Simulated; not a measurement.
# GaCu2, a composed functional: a self-consistent calculation at fixed positions

Program: an electronic-structure code (development build), plane waves with its own PAW datasets. The cell is a crystal's, with a point defect. It was generated, and needn't be a real material.

## Input

Lengths are in Å, energies in eV and positions fractional. Keys for the starting density, mixing and convergence are left out.

```yaml
crystal:
  lattice:
    - [2.083882, 3.65646, -0.018425]
    - [-2.130545, 3.683401, 0.00693]
    - [-0.015958, -2.454868, 5.222005]
  atoms:
    - { symbol: Ga, position: [0.499492, 0.528345, 0.505255] }
    - { symbol: Cu, position: [0.216687, 0.207337, 0.571239] }
    - { symbol: Cu, position: [0.845583, 0.769758, 0.421625] }
kpoints:
  mp_grid: { grid: [5, 5, 4], shift: [0.5, 0.0, 0.5] }
magnetization:
  spin_polarized: false
scf:
  occupations: { method: fermi_dirac }
  lower_state_search: "off"
hamiltonian:
  pseudopotentials: { kind: paw }
  xc: { exchange: r2scan, correlation: pbe }
basis:
  ecutwfc: 500
```

## Result

- Free energy: -17048.7354 eV per cell, -5682.9118 eV per atom (its zero depends on the PAW datasets)
- Energy extrapolated to zero smearing: -17048.7072 eV per cell
- Valence electrons: 51
- k-points at the start of the run: 50
- Spin: not polarised

Electrons near each atom are the smooth valence density's integral over a sphere (radii in Å: Ga 1.40, Cu 1.40). The spheres may overlap, only waves up to 11 Å⁻¹ are summed, and the values aren't ionic charges.

| Atom | Electrons |
|---|---|
| Ga 1 | 12.15 |
| Cu 2 | 18.56 |
| Cu 3 | 18.55 |

Long-wave Fourier components of the smooth valence density, as its integral over the cell times exp(-iG·r), in electrons:

| h k l | d, Å | Re | Im |
|---|---|---|---|
| 0 0 1 | 5.218 | -42.0 | -0.32 |
| 0 1 0 | 3.585 | -3.59 | 2.19 |
| 1 1 -1 | 3.575 | 5.16 | -0.79 |
| 1 0 0 | 3.531 | 2.32 | -2.45 |
| 1 1 0 | 3.318 | -15.4 | 1.43 |
| 0 1 -1 | 3.315 | -9.19 | -2.34 |
| 1 0 -1 | 3.312 | -13.2 | 5.39 |
| 0 1 1 | 2.691 | 15.7 | -1.10 |
| 1 1 -2 | 2.681 | 7.52 | -0.77 |
| 1 0 1 | 2.647 | 10.1 | -0.53 |
| 0 0 2 | 2.609 | 24.7 | 0.17 |
| 1 0 -2 | 2.386 | 16.5 | -6.56 |
| 1 1 1 | 2.378 | 17.7 | -0.95 |
| 0 1 -2 | 2.373 | 15.4 | 1.55 |

This state isn't known to be the ground state.
